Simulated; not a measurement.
# B4Pd4Ir4, PBE: a self-consistent calculation at fixed positions

Program: an electronic-structure code (development build), plane waves with its own PAW datasets. The cell matches entry 1511191 of the Crystallography Open Database, at 0.998 times its volume per atom.

## Input

Lengths are in Å, energies in eV and positions fractional. Keys for the starting density, mixing and convergence are left out.

```yaml
crystal:
  lattice:
    - [0.0, 4.382156, 3.307976]
    - [0.0, -4.382156, 3.307976]
    - [5.061638, 0.0, -3.307976]
  atoms:
    - { symbol: B, position: [0.698, 0.314, 0.966] }
    - { symbol: B, position: [0.348, 0.732, 0.034] }
    - { symbol: B, position: [0.482, 0.598, 0.534] }
    - { symbol: B, position: [0.064, 0.948, 0.466] }
    - { symbol: Pd, position: [0.8667, 0.53984, 0.73014] }
    - { symbol: Pd, position: [0.8097, 0.13656, 0.26986] }
    - { symbol: Pd, position: [0.88656, 0.0597, 0.76986] }
    - { symbol: Pd, position: [0.28984, 0.1167, 0.23014] }
    - { symbol: Ir, position: [0.64864, 0.6168, 0.26544] }
    - { symbol: Ir, position: [0.35136, 0.3832, 0.73456] }
    - { symbol: Ir, position: [0.1332, 0.60136, 0.23456] }
    - { symbol: Ir, position: [0.3668, 0.89864, 0.76544] }
kpoints:
  mp_grid: { grid: [4, 4, 4], shift: [0.0, 0.0, 0.5] }
magnetization:
  spin_polarized: false
scf:
  occupations: { method: fermi_dirac }
  lower_state_search: "off"
hamiltonian:
  pseudopotentials: { kind: paw }
  xc: pbe
basis:
  ecutwfc: 420
```

## Result

- Free energy: -76259.6472 eV per cell, -6354.9706 eV per atom (its zero depends on the PAW datasets)
- Energy extrapolated to zero smearing: -76259.5698 eV per cell
- Valence electrons: 152
- k-points at the start of the run: 15
- Spin: not polarised

Electrons near each atom are the smooth valence density's integral over a sphere (radii in Å: B 1.15, Pd 1.40, Ir 1.40). The spheres may overlap, only waves up to 11 Å⁻¹ are summed, and the values aren't ionic charges.

| Atom | Electrons |
|---|---|
| B 1 | 3.29 |
| B 2 | 3.29 |
| B 3 | 3.29 |
| B 4 | 3.29 |
| Pd 5 | 17.48 |
| Pd 6 | 17.48 |
| Pd 7 | 17.48 |
| Pd 8 | 17.48 |
| Ir 9 | 16.39 |
| Ir 10 | 16.39 |
| Ir 11 | 16.39 |
| Ir 12 | 16.39 |

Long-wave Fourier components of the smooth valence density, as its integral over the cell times exp(-iG·r), in electrons:

| h k l | d, Å | Re | Im |
|---|---|---|---|
| 0 1 0 | 4.682 | -0.52 | -4.88 |
| 0 1 -1 | 4.682 | 4.88 | -0.52 |
| 1 0 0 | 4.682 | 4.88 | -0.52 |
| 1 0 -1 | 4.682 | -0.52 | -4.88 |
| 1 -1 1 | 3.313 | -5.71 | 0.00 |
| 1 -1 -1 | 3.313 | -5.71 | 0.00 |
| 0 1 1 | 2.843 | 1.89 | -1.99 |
| 0 1 -2 | 2.843 | -1.99 | -1.89 |
| 1 0 1 | 2.843 | -1.99 | -1.89 |
| 1 0 -2 | 2.843 | 1.89 | -1.99 |
| 1 1 0 | 2.769 | 3.33 | -6.08 |
| 1 1 -2 | 2.769 | 3.33 | -6.08 |
| 0 2 -1 | 2.640 | 39.3 | -16.4 |
| 2 0 -1 | 2.640 | 39.3 | -16.4 |

This state isn't known to be the ground state.
